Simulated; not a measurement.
# Nb3Pd9, a composed functional: a self-consistent calculation at fixed positions

Program: an electronic-structure code (development build), plane waves with its own PAW datasets. The cell is a slab in vacuum. It was generated, and needn't be a real material.

## Input

Lengths are in Å, energies in eV and positions fractional. Keys for the starting density, mixing and convergence are left out.

```yaml
crystal:
  lattice:
    - [4.946458, 0.0, 0.0]
    - [0.004845, 5.651603, 0.0]
    - [0.0, 0.0, 17.989095]
  atoms:
    - { symbol: Nb, position: [0.182204, 0.24916, 0.06906] }
    - { symbol: Nb, position: [0.529026, 0.68784, 0.168187] }
    - { symbol: Nb, position: [0.749658, 0.270534, 0.324394] }
    - { symbol: Pd, position: [0.703212, 0.006098, 0.060782] }
    - { symbol: Pd, position: [0.001032, 0.474469, 0.193606] }
    - { symbol: Pd, position: [0.336485, 0.05406, 0.336835] }
    - { symbol: Pd, position: [0.685877, 0.49435, 0.06258] }
    - { symbol: Pd, position: [0.983618, 0.994105, 0.208124] }
    - { symbol: Pd, position: [0.26652, 0.463256, 0.328012] }
    - { symbol: Pd, position: [0.221685, 0.78039, 0.070616] }
    - { symbol: Pd, position: [0.572563, 0.272396, 0.195691] }
    - { symbol: Pd, position: [0.818953, 0.792678, 0.326594] }
kpoints:
  mp_grid: { grid: [4, 3, 1], shift: [0.0, 0.0, 0.0] }
magnetization:
  spin_polarized: false
scf:
  occupations: { method: fermi_dirac }
  lower_state_search: "off"
hamiltonian:
  pseudopotentials: { kind: paw }
  xc: { exchange: r2scan, correlation: pbe }
basis:
  ecutwfc: 500
```

## Result

- Free energy: -76550.1819 eV per cell, -6379.1818 eV per atom (its zero depends on the PAW datasets)
- Energy extrapolated to zero smearing: -76549.9966 eV per cell
- Valence electrons: 201
- k-points at the start of the run: 7
- Spin: not polarised

Electrons near each atom are the smooth valence density's integral over a sphere (radii in Å: Nb 1.40, Pd 1.40). The spheres may overlap, only waves up to 11 Å⁻¹ are summed, and the values aren't ionic charges.

| Atom | Electrons |
|---|---|
| Nb 1 | 11.05 |
| Nb 2 | 11.51 |
| Nb 3 | 11.33 |
| Pd 4 | 17.30 |
| Pd 5 | 17.54 |
| Pd 6 | 17.43 |
| Pd 7 | 17.49 |
| Pd 8 | 17.36 |
| Pd 9 | 17.40 |
| Pd 10 | 17.44 |
| Pd 11 | 17.69 |
| Pd 12 | 17.24 |

Long-wave Fourier components of the smooth valence density, as its integral over the cell times exp(-iG·r), in electrons:

| h k l | d, Å | Re | Im |
|---|---|---|---|
| 0 0 1 | 17.989 | 51.9 | -146 |
| 0 0 2 | 8.995 | -38.5 | -34.0 |
| 0 0 3 | 5.996 | 27.9 | -23.1 |
| 0 1 0 | 5.652 | -0.57 | -7.86 |
| 0 1 1 | 5.392 | -12.6 | 6.34 |
| 0 1 -1 | 5.392 | 6.66 | 2.22 |
| 1 0 0 | 4.947 | 0.17 | 10.0 |
| 0 1 2 | 4.785 | 7.29 | 19.7 |
| 0 1 -2 | 4.785 | 0.70 | 5.07 |
| 1 0 1 | 4.769 | 4.50 | 7.37 |
| 1 0 -1 | 4.769 | -8.02 | 15.5 |
| 0 0 4 | 4.497 | -17.7 | -51.5 |
| 1 0 2 | 4.334 | 1.58 | -2.94 |
| 1 0 -2 | 4.334 | -23.6 | 0.53 |

This state isn't known to be the ground state.
